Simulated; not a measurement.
# Ga9Ru3Tm3, PBE: a self-consistent calculation at fixed positions

Program: an electronic-structure code (development build), plane waves with its own PAW datasets. The cell is strained, with displaced atoms. It was generated, and needn't be a real material.

## Input

Lengths are in Å, energies in eV and positions fractional. Keys for the starting density, mixing and convergence are left out.

```yaml
crystal:
  lattice:
    - [6.40727, -0.022932, 0.004954]
    - [-0.022932, 6.541621, -0.048534]
    - [0.004954, -0.048534, 6.372929]
  atoms:
    - { symbol: Ga, position: [0.524498, 0.474936, 0.479672] }
    - { symbol: Ga, position: [0.213293, 0.210219, 0.243726] }
    - { symbol: Ga, position: [0.785791, 0.229452, 0.224671] }
    - { symbol: Ga, position: [0.756758, 0.849422, 0.20145] }
    - { symbol: Ga, position: [0.219236, 0.825428, 0.214559] }
    - { symbol: Ga, position: [0.218694, 0.829531, 0.78036] }
    - { symbol: Ga, position: [0.819623, 0.749526, 0.793137] }
    - { symbol: Ga, position: [0.763722, 0.215136, 0.832311] }
    - { symbol: Ga, position: [0.14973, 0.208892, 0.767221] }
    - { symbol: Ru, position: [0.529889, 0.019376, 0.025925] }
    - { symbol: Ru, position: [0.993427, 0.517132, 0.966754] }
    - { symbol: Ru, position: [0.997503, 0.930849, 0.558218] }
    - { symbol: Tm, position: [0.06533, 0.485697, 0.468456] }
    - { symbol: Tm, position: [0.474116, 0.03124, 0.506656] }
    - { symbol: Tm, position: [0.469477, 0.471846, 0.00176] }
kpoints:
  mp_grid: { grid: [3, 3, 3], shift: [0.5, 0.5, 0.5] }
magnetization:
  spin_polarized: false
scf:
  occupations: { method: fermi_dirac }
  lower_state_search: "off"
hamiltonian:
  pseudopotentials: { kind: paw }
  xc: pbe
basis:
  ecutwfc: 420
```

## Result

- Free energy: -90418.6651 eV per cell, -6027.9110 eV per atom (its zero depends on the PAW datasets)
- Energy extrapolated to zero smearing: -90418.0715 eV per cell
- Valence electrons: 234
- k-points at the start of the run: 14
- Spin: not polarised

Electrons near each atom are the smooth valence density's integral over a sphere (radii in Å: Ga 1.40, Ru 1.40, Tm 1.40). The spheres may overlap, only waves up to 11 Å⁻¹ are summed, and the values aren't ionic charges.

| Atom | Electrons |
|---|---|
| Ga 1 | 11.87 |
| Ga 2 | 12.35 |
| Ga 3 | 12.32 |
| Ga 4 | 12.46 |
| Ga 5 | 12.17 |
| Ga 6 | 12.70 |
| Ga 7 | 12.72 |
| Ga 8 | 12.44 |
| Ga 9 | 12.41 |
| Ru 10 | 15.52 |
| Ru 11 | 15.28 |
| Ru 12 | 15.59 |
| Tm 13 | 21.08 |
| Tm 14 | 21.07 |
| Tm 15 | 20.99 |

Long-wave Fourier components of the smooth valence density, as its integral over the cell times exp(-iG·r), in electrons:

| h k l | d, Å | Re | Im |
|---|---|---|---|
| 0 1 0 | 6.541 | 8.46 | -9.53 |
| 1 0 0 | 6.407 | 4.36 | -8.81 |
| 0 0 1 | 6.372 | 3.60 | -0.47 |
| 0 1 -1 | 4.599 | -6.76 | -0.99 |
| 1 -1 0 | 4.593 | -16.5 | -8.49 |
| 1 1 0 | 4.561 | -14.5 | 15.9 |
| 0 1 1 | 4.530 | -19.5 | 0.01 |
| 1 0 1 | 4.521 | -15.2 | 28.1 |
| 1 0 -1 | 4.515 | -13.4 | 2.20 |
| 1 -1 1 | 3.747 | 14.8 | 10.5 |
| 1 1 -1 | 3.726 | 10.5 | -3.22 |
| 1 -1 -1 | 3.706 | -6.09 | -0.35 |
| 1 1 1 | 3.692 | 16.2 | 5.52 |
| 0 2 0 | 3.271 | 25.5 | 17.6 |

This state isn't known to be the ground state.
